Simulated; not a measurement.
# Tl4Ce4Pt4, PBE +U: a self-consistent calculation at fixed positions

Program: an electronic-structure code (development build), plane waves with its own PAW datasets. The cell is a known structure type with other elements put in, at an estimated volume. It was generated, and needn't be a real material.

## Input

Lengths are in Å, energies in eV and positions fractional. Keys for the starting density, mixing and convergence are left out.

```yaml
crystal:
  lattice:
    - [7.553199, 0.0, 0.0]
    - [0.0, 8.112781, 0.0]
    - [0.0, 0.0, 4.684238]
  atoms:
    - { symbol: Tl, position: [0.82368, 0.91678, 0.7538] }
    - { symbol: Tl, position: [0.17632, 0.08322, 0.2538] }
    - { symbol: Tl, position: [0.67632, 0.41678, 0.2538] }
    - { symbol: Tl, position: [0.32368, 0.58322, 0.7538] }
    - { symbol: Ce, position: [0.4879, 0.1958, 0.75] }
    - { symbol: Ce, position: [0.5121, 0.8042, 0.25] }
    - { symbol: Ce, position: [0.0121, 0.6958, 0.25] }
    - { symbol: Ce, position: [0.9879, 0.3042, 0.75] }
    - { symbol: Pt, position: [0.70944, 0.59097, 0.7573] }
    - { symbol: Pt, position: [0.29056, 0.40903, 0.2573] }
    - { symbol: Pt, position: [0.79056, 0.09097, 0.2573] }
    - { symbol: Pt, position: [0.20944, 0.90903, 0.7573] }
kpoints:
  mp_grid: { grid: [3, 3, 4], shift: [0.5, 0.5, 0.5] }
magnetization:
  spin_polarized: false
scf:
  occupations: { method: fermi_dirac }
hamiltonian:
  pseudopotentials: { kind: paw }
  xc: pbe
  hubbard:
    projectors: all-electron-ortho-atomic
    sites: [{ species: Ce, l: f, u_eff: 3.75 }]
basis:
  ecutwfc: 420
```

## Result

- Free energy: -122172.1125 eV per cell, -10181.0094 eV per atom (its zero depends on the PAW datasets)
- Energy extrapolated to zero smearing: -122171.8168 eV per cell
- Valence electrons: 172
- k-points at the start of the run: 8
- Spin: not polarised

Electrons near each atom are the smooth valence density's integral over a sphere (radii in Å: Tl 1.40, Ce 1.40, Pt 1.40). The spheres may overlap, only waves up to 11 Å⁻¹ are summed, and the values aren't ionic charges.

| Atom | Electrons |
|---|---|
| Tl 1 | 11.52 |
| Tl 2 | 11.52 |
| Tl 3 | 11.52 |
| Tl 4 | 11.52 |
| Ce 5 | 9.24 |
| Ce 6 | 9.24 |
| Ce 7 | 9.24 |
| Ce 8 | 9.24 |
| Pt 9 | 16.98 |
| Pt 10 | 16.98 |
| Pt 11 | 16.98 |
| Pt 12 | 16.98 |

Eigenvalues of the Hubbard occupation matrices (for one spin):

- Ce 5 4f: 0.01 0.01 0.01 0.01 0.01 0.01 0.44
- Ce 6 4f: 0.01 0.01 0.01 0.01 0.01 0.01 0.44
- Ce 7 4f: 0.01 0.01 0.01 0.01 0.01 0.01 0.44
- Ce 8 4f: 0.01 0.01 0.01 0.01 0.01 0.01 0.44

Long-wave Fourier components of the smooth valence density, as its integral over the cell times exp(-iG·r), in electrons:

| h k l | d, Å | Re | Im |
|---|---|---|---|
| 1 1 0 | 5.528 | 17.9 | 0.00 |
| 1 -1 0 | 5.528 | 17.9 | 0.00 |
| 0 1 1 | 4.057 | -21.8 | 1.79 |
| 0 1 -1 | 4.057 | 21.8 | 1.79 |
| 0 2 0 | 4.056 | 19.4 | 0.00 |
| 2 0 0 | 3.777 | -41.3 | 0.00 |
| 1 1 1 | 3.574 | 16.1 | -1.27 |
| 1 1 -1 | 3.574 | -16.1 | -1.27 |
| 1 -1 1 | 3.574 | 16.1 | -1.27 |
| 1 -1 -1 | 3.574 | -16.1 | -1.27 |
| 1 2 0 | 3.574 | 17.8 | 0.00 |
| 1 -2 0 | 3.574 | -17.8 | 0.00 |
| 2 1 0 | 3.424 | 3.35 | 0.00 |
| 2 -1 0 | 3.424 | -3.35 | 0.00 |

This state isn't known to be the ground state.
